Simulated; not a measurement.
# Pt8Sb8Fe8, r2SCAN: a self-consistent calculation at fixed positions

Program: an electronic-structure code (development build), plane waves with its own PAW datasets. The cell is disordered. It was generated, and needn't be a real material.

## Input

Lengths are in Å, energies in eV and positions fractional. Keys for the starting density, mixing and convergence are left out.

```yaml
crystal:
  lattice:
    - [8.624036, -0.513428, -0.74408]
    - [-0.334889, 7.024974, -1.840562]
    - [-1.83567, 1.423255, 9.39096]
  atoms:
    - { symbol: Pt, position: [0.706562, 0.45504, 0.8071] }
    - { symbol: Pt, position: [0.563515, 0.599066, 0.530591] }
    - { symbol: Pt, position: [0.493805, 0.664699, 0.225727] }
    - { symbol: Pt, position: [0.358536, 0.500579, 0.713844] }
    - { symbol: Pt, position: [0.177705, 0.753023, 0.517528] }
    - { symbol: Pt, position: [0.061305, 0.864226, 0.045946] }
    - { symbol: Pt, position: [0.465696, 0.130916, 0.683182] }
    - { symbol: Pt, position: [0.653414, 0.99864, 0.154129] }
    - { symbol: Sb, position: [0.87209, 0.184708, 0.999455] }
    - { symbol: Sb, position: [0.325217, 0.173622, 0.136099] }
    - { symbol: Sb, position: [0.59763, 0.366424, 0.057213] }
    - { symbol: Sb, position: [0.988112, 0.781584, 0.727703] }
    - { symbol: Sb, position: [0.892841, 0.543658, 0.286341] }
    - { symbol: Sb, position: [0.372595, 0.854506, 0.896082] }
    - { symbol: Sb, position: [0.675157, 0.853249, 0.808497] }
    - { symbol: Sb, position: [0.836075, 0.140725, 0.681664] }
    - { symbol: Fe, position: [0.21109, 0.184265, 0.819674] }
    - { symbol: Fe, position: [0.386487, 0.961761, 0.384664] }
    - { symbol: Fe, position: [0.000152, 0.064773, 0.295818] }
    - { symbol: Fe, position: [0.20918, 0.535164, 0.98256] }
    - { symbol: Fe, position: [0.036418, 0.345521, 0.536859] }
    - { symbol: Fe, position: [0.790935, 0.863266, 0.430994] }
    - { symbol: Fe, position: [0.69143, 0.290547, 0.400722] }
    - { symbol: Fe, position: [0.218971, 0.433134, 0.331686] }
kpoints:
  mp_grid: { grid: [2, 3, 2], shift: [0.0, 0.0, 0.5] }
magnetization:
  spin_polarized: false
scf:
  occupations: { method: fermi_dirac }
  lower_state_search: "off"
hamiltonian:
  pseudopotentials: { kind: paw }
  xc: r2scan
basis:
  ecutwfc: 500
```

## Result

- Free energy: -188138.8344 eV per cell, -7839.1181 eV per atom (its zero depends on the PAW datasets)
- Energy extrapolated to zero smearing: -188137.8894 eV per cell
- Valence electrons: 392
- k-points at the start of the run: 6
- Spin: not polarised

Electrons near each atom are the smooth valence density's integral over a sphere (radii in Å: Pt 1.40, Sb 1.40, Fe 1.40). The spheres may overlap, only waves up to 11 Å⁻¹ are summed, and the values aren't ionic charges.

| Atom | Electrons |
|---|---|
| Pt 1 | 16.76 |
| Pt 2 | 16.66 |
| Pt 3 | 16.67 |
| Pt 4 | 16.68 |
| Pt 5 | 16.64 |
| Pt 6 | 16.72 |
| Pt 7 | 16.67 |
| Pt 8 | 16.74 |
| Sb 9 | 12.97 |
| Sb 10 | 12.93 |
| Sb 11 | 12.97 |
| Sb 12 | 12.91 |
| Sb 13 | 12.91 |
| Sb 14 | 12.91 |
| Sb 15 | 12.99 |
| Sb 16 | 13.01 |
| Fe 17 | 15.06 |
| Fe 18 | 14.88 |
| Fe 19 | 14.95 |
| Fe 20 | 14.95 |
| Fe 21 | 15.01 |
| Fe 22 | 15.03 |
| Fe 23 | 14.97 |
| Fe 24 | 14.94 |

Long-wave Fourier components of the smooth valence density, as its integral over the cell times exp(-iG·r), in electrons:

| h k l | d, Å | Re | Im |
|---|---|---|---|
| 0 0 1 | 9.214 | -11.5 | 1.91 |
| 1 0 0 | 8.269 | -15.2 | -1.77 |
| 1 0 -1 | 7.299 | -10.5 | -2.63 |
| 0 1 0 | 7.191 | 5.39 | -4.72 |
| 0 1 -1 | 6.041 | 12.7 | -1.81 |
| 1 -1 0 | 5.758 | 2.79 | 17.3 |
| 1 0 1 | 5.421 | 0.92 | -13.9 |
| 0 1 1 | 5.358 | 18.1 | -17.9 |
| 1 1 0 | 5.146 | 23.4 | 8.54 |
| 1 -1 -1 | 5.128 | -7.60 | -15.3 |
| 1 1 -1 | 5.117 | 16.2 | 3.08 |
| 1 -1 1 | 4.670 | 14.9 | -4.36 |
| 1 0 -2 | 4.639 | 21.9 | -23.2 |
| 0 0 2 | 4.607 | -15.6 | 14.6 |

This state isn't known to be the ground state.
